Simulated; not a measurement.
# Sb2Au2Na4, HSE06: a self-consistent calculation at fixed positions

Program: an electronic-structure code (development build), plane waves with its own PAW datasets. The cell is strained, with displaced atoms. It was generated, and needn't be a real material.

## Input

Lengths are in Å, energies in eV and positions fractional. Keys for the starting density, mixing and convergence are left out.

```yaml
crystal:
  lattice:
    - [4.752168, 3.871982, 0.008864]
    - [4.774129, -3.898931, 0.015065]
    - [-0.015063, 0.004789, -5.946313]
  atoms:
    - { symbol: Sb, position: [0.217203, 0.780264, 0.74415] }
    - { symbol: Sb, position: [0.808843, 0.186634, 0.252432] }
    - { symbol: Au, position: [0.476095, 0.445959, 0.981017] }
    - { symbol: Au, position: [0.495071, 0.513768, 0.530145] }
    - { symbol: Na, position: [0.662995, 0.969843, 0.765804] }
    - { symbol: Na, position: [0.329098, 0.005811, 0.244325] }
    - { symbol: Na, position: [0.991639, 0.652796, 0.203114] }
    - { symbol: Na, position: [0.009191, 0.33576, 0.728171] }
kpoints:
  mp_grid: { grid: [2, 2, 2], shift: [0, 0, 0] }
magnetization:
  spin_polarized: false
scf:
  occupations: { method: fermi_dirac }
hamiltonian:
  pseudopotentials: { kind: paw }
  xc: hse06
basis:
  ecutwfc: 420
```

## Result

The hybrid ran on the mesh above. Its free energy and density were then corrected to a 3×3×3 mesh, by adding the change that a PBE run showed between the two meshes.

- Free energy: -45231.6949 eV per cell, -5653.9619 eV per atom (its zero depends on the PAW datasets)
- Valence electrons: 104
- k-points at the start of the run: 8
- Spin: not polarised

Electrons near each atom are the smooth valence density's integral over a sphere (radii in Å: Sb 1.40, Au 1.40, Na 1.40). The spheres may overlap, only waves up to 11 Å⁻¹ are summed, and the values aren't ionic charges.

| Atom | Electrons |
|---|---|
| Sb 1 | 13.26 |
| Sb 2 | 13.09 |
| Au 3 | 17.83 |
| Au 4 | 17.90 |
| Na 5 | 8.22 |
| Na 6 | 8.21 |
| Na 7 | 8.22 |
| Na 8 | 8.21 |

Long-wave Fourier components of the smooth valence density, as the integral over the cell of the density times exp(-iG·r), in electrons:

| h k l | d, Å | Re | Im |
|---|---|---|---|
| 0 1 0 | 6.038 | -17.7 | -2.47 |
| 1 0 0 | 6.005 | -17.8 | -3.84 |
| 0 0 1 | 5.946 | 1.84 | 5.32 |
| 1 1 0 | 4.763 | 35.0 | 5.79 |
| 0 1 -1 | 4.246 | 11.4 | 2.88 |
| 1 0 -1 | 4.229 | -9.35 | 5.38 |
| 0 1 1 | 4.227 | -9.85 | -10.2 |
| 1 0 1 | 4.221 | 10.3 | -7.34 |
| 1 -1 0 | 3.885 | -2.80 | 2.91 |
| 1 1 -1 | 3.727 | -2.62 | 6.80 |
| 1 1 1 | 3.708 | -3.98 | 13.0 |
| 1 -1 1 | 3.255 | -14.3 | -3.04 |
| 1 -1 -1 | 3.250 | 13.2 | -8.72 |
| 0 2 0 | 3.019 | 13.8 | 3.95 |

This state isn't known to be the ground state.
